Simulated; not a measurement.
# P8Nd, a composed functional: a self-consistent calculation at fixed positions

Program: an electronic-structure code (development build), plane waves with its own PAW datasets. The system is an isolated atom, molecule or cluster in a periodic box.

## Input

Lengths are in Å, energies in eV and positions fractional. Keys for the starting density, mixing and convergence are left out.

```yaml
crystal:
  lattice:
    - [16.841086, 0.0, 0.0]
    - [0.0, 15.272358, 0.0]
    - [0.0, 0.0, 16.904695]
  atoms:
    - { symbol: P, position: [0.661800533, 0.566634788, 0.536487109] }
    - { symbol: P, position: [0.643469637, 0.420651791, 0.578794641] }
    - { symbol: P, position: [0.56072339, 0.516755915, 0.336926879] }
    - { symbol: P, position: [0.540429726, 0.372938232, 0.378214067] }
    - { symbol: P, position: [0.460655513, 0.627061768, 0.624954126] }
    - { symbol: P, position: [0.441206278, 0.485364644, 0.663073121] }
    - { symbol: P, position: [0.356072395, 0.579580074, 0.422070163] }
    - { symbol: Nd, position: [0.499115243, 0.496568381, 0.498239549], spin: 3 }
    - { symbol: P, position: [0.338199467, 0.43654101, 0.461043646] }
kpoints:
  mp_grid: { grid: [1, 1, 1], shift: [0.0, 0.0, 0.0] }
magnetization:
  spin_polarized: true
scf:
  occupations: { method: fermi_dirac }
hamiltonian:
  pseudopotentials: { kind: paw }
  xc: { exchange: r2scan, correlation: pbesol }
basis:
  ecutwfc: 500
```

## Result

- Free energy: -13439.2602 eV per cell, -1493.2511 eV per atom (its zero depends on the PAW datasets)
- Energy extrapolated to zero smearing: -13439.2237 eV per cell
- Valence electrons: 54
- k-points at the start of the run: 1
- Spin: collinear
- Total spin moment of the cell: about 5.8 μB

Electrons near each atom are the smooth valence density's integral over a sphere (radii in Å: P 1.39, Nd 1.40). The spheres may overlap, only waves up to 11 Å⁻¹ are summed, and the values aren't ionic charges. The spin moments are the program's own, from other spheres that don't overlap.

| Atom | Electrons | Spin moment, μB |
|---|---|---|
| P 1 | 4.06 | -0.30 |
| P 2 | 4.02 | 0.55 |
| P 3 | 4.07 | 0.48 |
| P 4 | 4.13 | -0.21 |
| P 5 | 4.09 | 0.42 |
| P 6 | 4.14 | -0.18 |
| P 7 | 4.10 | -0.19 |
| Nd 8 | 11.49 | 3.23 |
| P 9 | 4.10 | 0.43 |

Long-wave Fourier components of the smooth valence density, as its integral over the cell times exp(-iG·r), in electrons:

| h k l | d, Å | Re | Im |
|---|---|---|---|
| 0 0 1 | 16.905 | -43.3 | -0.14 |
| 1 0 0 | 16.841 | -42.9 | 0.00 |
| 0 1 0 | 15.272 | -47.0 | -0.12 |
| 1 0 1 | 11.931 | 33.1 | 0.08 |
| 1 0 -1 | 11.931 | 34.7 | -0.08 |
| 0 1 1 | 11.332 | 35.2 | 0.31 |
| 0 1 -1 | 11.332 | 40.6 | 0.04 |
| 1 1 0 | 11.313 | 39.1 | 0.25 |
| 1 -1 0 | 11.313 | 35.7 | -0.15 |
| 1 1 1 | 9.402 | -27.2 | -0.36 |
| 1 1 -1 | 9.402 | -34.4 | -0.20 |
| 1 -1 1 | 9.402 | -31.0 | 0.12 |
| 1 -1 -1 | 9.402 | -26.6 | 0.27 |
| 0 0 2 | 8.452 | 21.0 | 0.40 |

This state isn't known to be the ground state.
